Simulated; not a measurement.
# NaF3Co, a composed functional: a self-consistent calculation at fixed positions

Program: an electronic-structure code (development build), plane waves with its own PAW datasets. The cell is a known structure type with other elements put in, then strained and with its atoms displaced. It was generated, and needn't be a real material.

## Input

Lengths are in Å, energies in eV and positions fractional. Keys for the starting density, mixing and convergence are left out.

```yaml
crystal:
  lattice:
    - [3.907131, 0.00525, 0.023519]
    - [0.00525, 3.864789, 0.039298]
    - [0.023519, 0.039298, 3.897209]
  atoms:
    - { symbol: Na, position: [0.982896, 0.98271, 0.975861] }
    - { symbol: F, position: [0.950802, 0.432686, 0.561039] }
    - { symbol: F, position: [0.500243, 0.035678, 0.573951] }
    - { symbol: F, position: [0.531574, 0.51225, 0.053598] }
    - { symbol: Co, position: [0.48506, 0.512299, 0.505429] }
kpoints:
  mp_grid: { grid: [3, 3, 3], shift: [0, 0, 0] }
magnetization:
  spin_polarized: false
scf:
  occupations: { method: fermi_dirac }
hamiltonian:
  pseudopotentials: { kind: paw }
  xc:
    exchange: pbe
    correlation: pbe
    exx: { coeff: 0.145, omega: 0.124 }
basis:
  ecutwfc: 420
```

## Result

The hybrid ran on the mesh above. Its free energy and density were then corrected to a 5×5×5 mesh, by adding the change that a PBE run showed between the two meshes.

- Free energy: -9036.9299 eV per cell, -1807.3860 eV per atom (its zero depends on the PAW datasets)
- Valence electrons: 47
- k-points at the start of the run: 14
- Spin: not polarised

Electrons near each atom are the smooth valence density's integral over a sphere (radii in Å: Na 1.40, F 0.96, Co 1.39). The spheres may overlap, only waves up to 11 Å⁻¹ are summed, and the values aren't ionic charges.

| Atom | Electrons |
|---|---|
| Na 1 | 8.17 |
| F 2 | 6.76 |
| F 3 | 6.77 |
| F 4 | 6.79 |
| Co 5 | 17.50 |

Long-wave Fourier components of the smooth valence density, as its integral over the cell times exp(-iG·r), in electrons:

| h k l | d, Å | Re | Im |
|---|---|---|---|
| 1 0 0 | 3.907 | -12.9 | 2.57 |
| 0 0 1 | 3.896 | -12.1 | 4.62 |
| 0 1 0 | 3.864 | -12.3 | -1.55 |
| 1 0 1 | 2.776 | 13.1 | 3.14 |
| 0 1 1 | 2.772 | 14.5 | 6.03 |
| 1 1 0 | 2.751 | 14.2 | -2.20 |
| 1 -1 0 | 2.744 | 13.1 | 0.87 |
| 1 0 -1 | 2.743 | 13.7 | -0.51 |
| 0 1 -1 | 2.716 | 11.8 | 0.34 |
| 1 1 1 | 2.272 | 6.24 | -1.67 |
| 1 -1 -1 | 2.250 | 7.53 | 1.98 |
| 1 -1 1 | 2.237 | 7.51 | -5.78 |
| 1 1 -1 | 2.223 | 5.95 | 5.18 |
| 2 0 0 | 1.954 | 25.0 | 3.66 |

This state isn't known to be the ground state.
